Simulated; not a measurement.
# GeCdLi2, a composed functional: a self-consistent calculation at fixed positions

Program: an electronic-structure code (development build), plane waves with its own PAW datasets. The cell is a known structure type with other elements put in, at an estimated volume, with no exact symmetry. It was generated, and needn't be a real material.

## Input

Lengths are in Å, energies in eV and positions fractional. Keys for the starting density, mixing and convergence are left out.

```yaml
crystal:
  lattice:
    - [-0.12906751, 3.19855931, 3.34217718]
    - [3.19714824, -0.0306427, 3.24375137]
    - [3.19106627, 3.09405253, -0.02456073]
  atoms:
    - { symbol: Ge, position: [0.510149, 0.47857, 0.490761] }
    - { symbol: Cd, position: [0.009616, 0.009808, 0.99585] }
    - { symbol: Li, position: [0.238422, 0.250859, 0.264193] }
    - { symbol: Li, position: [0.759489, 0.718058, 0.756702] }
kpoints:
  mp_grid: { grid: [5, 5, 5], shift: [0.0, 0.0, 0.5] }
magnetization:
  spin_polarized: false
scf:
  occupations: { method: cold, width: 0.0137 }
  lower_state_search: "off"
hamiltonian:
  pseudopotentials: { kind: paw }
  xc: { exchange: { rpbe: 0.49, pbe: 0.51 }, correlation: pbe }
basis:
  ecutwfc: 420
```

## Result

- Free energy: -12967.2831 eV per cell, -3241.8208 eV per atom (its zero depends on the PAW datasets)
- Energy extrapolated to zero smearing: -12967.2831 eV per cell
- Valence electrons: 40
- k-points at the start of the run: 63
- Spin: not polarised

Electrons near each atom are the smooth valence density's integral over a sphere (radii in Å: Ge 1.40, Cd 1.40, Li 1.40). The spheres may overlap, only waves up to 11 Å⁻¹ are summed, and the values aren't ionic charges.

| Atom | Electrons |
|---|---|
| Ge 1 | 12.74 |
| Cd 2 | 18.73 |
| Li 3 | 2.81 |
| Li 4 | 2.81 |

Long-wave Fourier components of the smooth valence density, as its integral over the cell times exp(-iG·r), in electrons:

| h k l | d, Å | Re | Im |
|---|---|---|---|
| 1 0 0 | 3.869 | 4.76 | -0.23 |
| 0 1 0 | 3.719 | 4.02 | -2.44 |
| 0 0 1 | 3.703 | 4.33 | -0.22 |
| 1 1 1 | 3.670 | 4.65 | -2.83 |
| 1 1 0 | 3.303 | 20.4 | -1.44 |
| 0 1 1 | 3.255 | 20.2 | 1.31 |
| 1 0 1 | 3.159 | 20.0 | -0.30 |
| 1 0 -1 | 2.362 | 22.4 | -1.72 |
| 1 -1 0 | 2.315 | 21.9 | -1.87 |
| 2 1 1 | 2.308 | 21.9 | -1.02 |
| 1 2 1 | 2.277 | 21.4 | 0.83 |
| 0 1 -1 | 2.259 | 21.6 | 0.19 |
| 1 1 2 | 2.221 | 21.2 | 0.64 |
| 2 1 0 | 2.022 | 1.83 | -1.76 |

This state isn't known to be the ground state.
